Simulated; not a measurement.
# F6CrHg, PBE: a self-consistent calculation at fixed positions

Program: an electronic-structure code (development build), plane waves with its own PAW datasets. The cell is strained, with displaced atoms. It was generated, and needn't be a real material.

## Input

Lengths are in Å, energies in eV and positions fractional. Keys for the starting density, mixing and convergence are left out.

```yaml
crystal:
  lattice:
    - [5.11627, 0.062413, -0.025684]
    - [-2.504084, 4.557151, 0.083897]
    - [-0.05985, -2.982821, 4.861041]
  atoms:
    - { symbol: F, position: [0.266999, 0.869325, 0.812858] }
    - { symbol: F, position: [0.924678, 0.19629, 0.784881] }
    - { symbol: F, position: [0.619562, 0.562431, 0.822373] }
    - { symbol: F, position: [0.760958, 0.120533, 0.200855] }
    - { symbol: F, position: [0.070287, 0.813505, 0.190485] }
    - { symbol: F, position: [0.401738, 0.473022, 0.218521] }
    - { symbol: Cr, position: [0.035854, 0.032179, 0.009744] }
    - { symbol: Hg, position: [0.485948, 0.949026, 0.479324] }
kpoints:
  mp_grid: { grid: [4, 5, 4], shift: [0.5, 0.0, 0.5] }
magnetization:
  spin_polarized: false
scf:
  occupations: { method: fermi_dirac }
  lower_state_search: "off"
hamiltonian:
  pseudopotentials: { kind: paw }
  xc: pbe
basis:
  ecutwfc: 420
```

## Result

- Free energy: -22038.8760 eV per cell, -2754.8595 eV per atom (its zero depends on the PAW datasets)
- Energy extrapolated to zero smearing: -22038.6991 eV per cell
- Valence electrons: 76
- k-points at the start of the run: 40
- Spin: not polarised

Electrons near each atom are the smooth valence density's integral over a sphere (radii in Å: F 0.96, Cr 1.40, Hg 1.40). The spheres may overlap, only waves up to 11 Å⁻¹ are summed, and the values aren't ionic charges.

| Atom | Electrons |
|---|---|
| F 1 | 6.65 |
| F 2 | 6.64 |
| F 3 | 6.59 |
| F 4 | 6.66 |
| F 5 | 6.66 |
| F 6 | 6.70 |
| Cr 7 | 13.93 |
| Hg 8 | 18.40 |

Long-wave Fourier components of the smooth valence density, as its integral over the cell times exp(-iG·r), in electrons:

| h k l | d, Å | Re | Im |
|---|---|---|---|
| 0 0 1 | 4.906 | 7.55 | -3.14 |
| 0 1 -1 | 4.340 | -3.44 | -2.46 |
| 1 0 0 | 4.323 | -3.50 | -2.87 |
| 1 -1 0 | 4.263 | -2.72 | 4.80 |
| 0 1 0 | 3.948 | 25.6 | 3.99 |
| 1 0 -1 | 3.837 | 25.8 | -1.96 |
| 1 -1 1 | 3.751 | 25.6 | -5.19 |
| 1 -1 -1 | 2.863 | 19.6 | -3.64 |
| 1 0 1 | 2.861 | 19.5 | 0.40 |
| 0 1 -2 | 2.827 | 21.0 | 2.96 |
| 1 1 -1 | 2.653 | 3.86 | 0.85 |
| 1 -2 1 | 2.597 | 4.96 | -3.80 |
| 2 -1 0 | 2.558 | 2.41 | -2.38 |
| 0 1 1 | 2.513 | -1.64 | -4.94 |

This state isn't known to be the ground state.
